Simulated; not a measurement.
# Cr6Ga2, a composed functional: a self-consistent calculation at fixed positions

Program: an electronic-structure code (development build), plane waves with its own PAW datasets. The cell is strained, with displaced atoms. It was generated, and needn't be a real material.

## Input

Lengths are in Å, energies in eV and positions fractional. Keys for the starting density, mixing and convergence are left out.

```yaml
crystal:
  lattice:
    - [4.651072, -0.014774, -0.006694]
    - [-0.014774, 4.63966, 0.007915]
    - [-0.006694, 0.007915, 4.743852]
  atoms:
    - { symbol: Cr, position: [0.238122, 0.022366, 0.481148] }
    - { symbol: Cr, position: [0.507285, 0.712766, 0.999722] }
    - { symbol: Cr, position: [0.746254, 0.003364, 0.499746] }
    - { symbol: Cr, position: [0.516955, 0.206466, 0.035056] }
    - { symbol: Cr, position: [0.998555, 0.517408, 0.718973] }
    - { symbol: Cr, position: [0.017126, 0.507885, 0.258325] }
    - { symbol: Ga, position: [0.987496, 0.999448, 0.972995] }
    - { symbol: Ga, position: [0.503586, 0.480149, 0.517033] }
kpoints:
  mp_grid: { grid: [4, 4, 4], shift: [0.5, 0.0, 0.5] }
magnetization:
  spin_polarized: false
scf:
  occupations: { method: fermi_dirac }
  lower_state_search: "off"
hamiltonian:
  pseudopotentials: { kind: paw }
  xc: { exchange: r2scan, correlation: pbesol }
basis:
  ecutwfc: 500
```

## Result

- Free energy: -27906.5383 eV per cell, -3488.3173 eV per atom (its zero depends on the PAW datasets)
- Energy extrapolated to zero smearing: -27906.4375 eV per cell
- Valence electrons: 110
- k-points at the start of the run: 32
- Spin: not polarised

Electrons near each atom are the smooth valence density's integral over a sphere (radii in Å: Cr 1.40, Ga 1.40). The spheres may overlap, only waves up to 11 Å⁻¹ are summed, and the values aren't ionic charges.

| Atom | Electrons |
|---|---|
| Cr 1 | 13.73 |
| Cr 2 | 13.66 |
| Cr 3 | 13.75 |
| Cr 4 | 13.75 |
| Cr 5 | 13.78 |
| Cr 6 | 13.70 |
| Ga 7 | 12.62 |
| Ga 8 | 12.69 |

Long-wave Fourier components of the smooth valence density, as its integral over the cell times exp(-iG·r), in electrons:

| h k l | d, Å | Re | Im |
|---|---|---|---|
| 0 0 1 | 4.744 | -3.21 | -1.12 |
| 1 0 0 | 4.651 | 0.58 | 1.78 |
| 0 1 0 | 4.640 | 0.50 | -1.24 |
| 1 0 -1 | 3.326 | -1.48 | -0.59 |
| 0 1 1 | 3.322 | -0.88 | 1.97 |
| 1 0 1 | 3.316 | -6.01 | 4.57 |
| 0 1 -1 | 3.311 | 4.70 | 3.92 |
| 1 -1 0 | 3.295 | -0.10 | -0.75 |
| 1 1 0 | 3.274 | -1.16 | 4.41 |
| 1 -1 -1 | 2.712 | 1.18 | -0.77 |
| 1 -1 1 | 2.701 | -1.30 | 5.38 |
| 1 1 1 | 2.695 | 4.08 | 2.18 |
| 1 1 -1 | 2.694 | 1.73 | -3.54 |
| 0 0 2 | 2.372 | 30.4 | -2.66 |

This state isn't known to be the ground state.
